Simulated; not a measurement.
# MoCaF6, PBE: a self-consistent calculation at fixed positions

Program: an electronic-structure code (development build), plane waves with its own PAW datasets. The cell is a known structure type with other elements put in, at an estimated volume. It was generated, and needn't be a real material.

## Input

Lengths are in Å, energies in eV and positions fractional. Keys for the starting density, mixing and convergence are left out.

```yaml
crystal:
  lattice:
    - [2.662398, 4.611407, 0.0]
    - [-2.662398, 4.611407, 0.0]
    - [0.0, -3.074271, 4.707764]
  atoms:
    - { symbol: Mo, position: [0.0, 0.0, 0.0] }
    - { symbol: Ca, position: [0.5, 0.5, 0.5] }
    - { symbol: F, position: [0.22, 0.63, 0.775] }
    - { symbol: F, position: [0.925, 0.22, 0.775] }
    - { symbol: F, position: [0.63, 0.925, 0.775] }
    - { symbol: F, position: [0.78, 0.37, 0.225] }
    - { symbol: F, position: [0.075, 0.78, 0.225] }
    - { symbol: F, position: [0.37, 0.075, 0.225] }
kpoints:
  mp_grid: { grid: [4, 4, 4], shift: [0.0, 0.0, 0.0] }
magnetization:
  spin_polarized: false
scf:
  occupations: { method: fermi_dirac }
  lower_state_search: "off"
hamiltonian:
  pseudopotentials: { kind: paw }
  xc: pbe
basis:
  ecutwfc: 420
```

## Result

- Free energy: -11629.4301 eV per cell, -1453.6788 eV per atom (its zero depends on the PAW datasets)
- Energy extrapolated to zero smearing: -11629.2446 eV per cell
- Valence electrons: 66
- k-points at the start of the run: 14
- Spin: not polarised

Electrons near each atom are the smooth valence density's integral over a sphere (radii in Å: Mo 1.40, Ca 1.40, F 0.96). The spheres may overlap, only waves up to 11 Å⁻¹ are summed, and the values aren't ionic charges.

| Atom | Electrons |
|---|---|
| Mo 1 | 13.82 |
| Ca 2 | 8.50 |
| F 3 | 6.77 |
| F 4 | 6.77 |
| F 5 | 6.77 |
| F 6 | 6.77 |
| F 7 | 6.77 |
| F 8 | 6.77 |

Long-wave Fourier components of the smooth valence density, as its integral over the cell times exp(-iG·r), in electrons:

| h k l | d, Å | Re | Im |
|---|---|---|---|
| 0 0 1 | 4.708 | 9.01 | 0.00 |
| 0 1 0 | 4.384 | 7.83 | 0.00 |
| 1 0 0 | 4.384 | 7.83 | 0.00 |
| 1 1 -1 | 4.384 | 7.83 | 0.00 |
| 0 1 -1 | 3.861 | 19.0 | 0.00 |
| 1 1 0 | 3.861 | 19.0 | 0.00 |
| 1 0 -1 | 3.861 | 19.0 | 0.00 |
| 0 1 1 | 2.803 | 10.9 | 0.00 |
| 1 1 -2 | 2.803 | 10.9 | 0.00 |
| 1 0 1 | 2.803 | 10.9 | 0.00 |
| 1 2 -1 | 2.662 | -2.53 | 0.00 |
| 1 -1 0 | 2.662 | -2.53 | 0.00 |
| 2 1 -1 | 2.662 | -2.53 | 0.00 |
| 0 1 -2 | 2.409 | -1.67 | 0.00 |

This state isn't known to be the ground state.
